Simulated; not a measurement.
# Ge2Ho2Zr2, PBE: a self-consistent calculation at fixed positions

Program: an electronic-structure code (development build), plane waves with its own PAW datasets. The cell is a known structure type with other elements put in, then strained and with its atoms displaced. It was generated, and needn't be a real material.

## Input

Lengths are in Å, energies in eV and positions fractional. Keys for the starting density, mixing and convergence are left out.

```yaml
crystal:
  lattice:
    - [4.242767, -0.039365, 0.040307]
    - [-0.039365, 3.906852, -0.055731]
    - [0.075866, -0.104897, 7.72838]
  atoms:
    - { symbol: Ge, position: [0.196115, 0.299033, 0.278875] }
    - { symbol: Ge, position: [0.718889, 0.724035, 0.75243] }
    - { symbol: Ho, position: [0.220919, 0.254755, 0.647051] }
    - { symbol: Ho, position: [0.776621, 0.805595, 0.345551] }
    - { symbol: Zr, position: [0.687722, 0.234098, 0.989358] }
    - { symbol: Zr, position: [0.218715, 0.757694, 0.020152] }
kpoints:
  mp_grid: { grid: [4, 5, 3], shift: [0.5, 0.5, 0.5] }
magnetization:
  spin_polarized: false
scf:
  occupations: { method: fermi_dirac }
  lower_state_search: "off"
hamiltonian:
  pseudopotentials: { kind: paw }
  xc: pbe
basis:
  ecutwfc: 420
```

## Result

- Free energy: -39594.3123 eV per cell, -6599.0521 eV per atom (its zero depends on the PAW datasets)
- Energy extrapolated to zero smearing: -39593.6121 eV per cell
- Valence electrons: 94
- k-points at the start of the run: 30
- Spin: not polarised

Electrons near each atom are the smooth valence density's integral over a sphere (radii in Å: Ge 1.40, Ho 1.40, Zr 1.40). The spheres may overlap, only waves up to 11 Å⁻¹ are summed, and the values aren't ionic charges.

| Atom | Electrons |
|---|---|
| Ge 1 | 13.27 |
| Ge 2 | 13.22 |
| Ho 3 | 18.98 |
| Ho 4 | 19.11 |
| Zr 5 | 10.33 |
| Zr 6 | 10.28 |

Long-wave Fourier components of the smooth valence density, as its integral over the cell times exp(-iG·r), in electrons:

| h k l | d, Å | Re | Im |
|---|---|---|---|
| 0 0 1 | 7.725 | -3.56 | -0.95 |
| 1 0 0 | 4.242 | 5.82 | 0.02 |
| 0 1 0 | 3.905 | 0.86 | -0.55 |
| 0 0 2 | 3.862 | -16.5 | 2.95 |
| 1 0 1 | 3.748 | -2.71 | -3.78 |
| 1 0 -1 | 3.689 | -7.73 | 8.13 |
| 0 1 -1 | 3.525 | -5.62 | 6.22 |
| 0 1 1 | 3.447 | 3.52 | -0.10 |
| 1 -1 0 | 2.901 | 32.2 | 8.27 |
| 1 0 2 | 2.883 | -27.4 | -1.99 |
| 1 1 0 | 2.846 | -32.2 | 4.25 |
| 1 0 -2 | 2.829 | 19.8 | -2.56 |
| 0 1 -2 | 2.785 | 22.0 | -5.31 |
| 1 -1 1 | 2.746 | -21.0 | -4.82 |

This state isn't known to be the ground state.
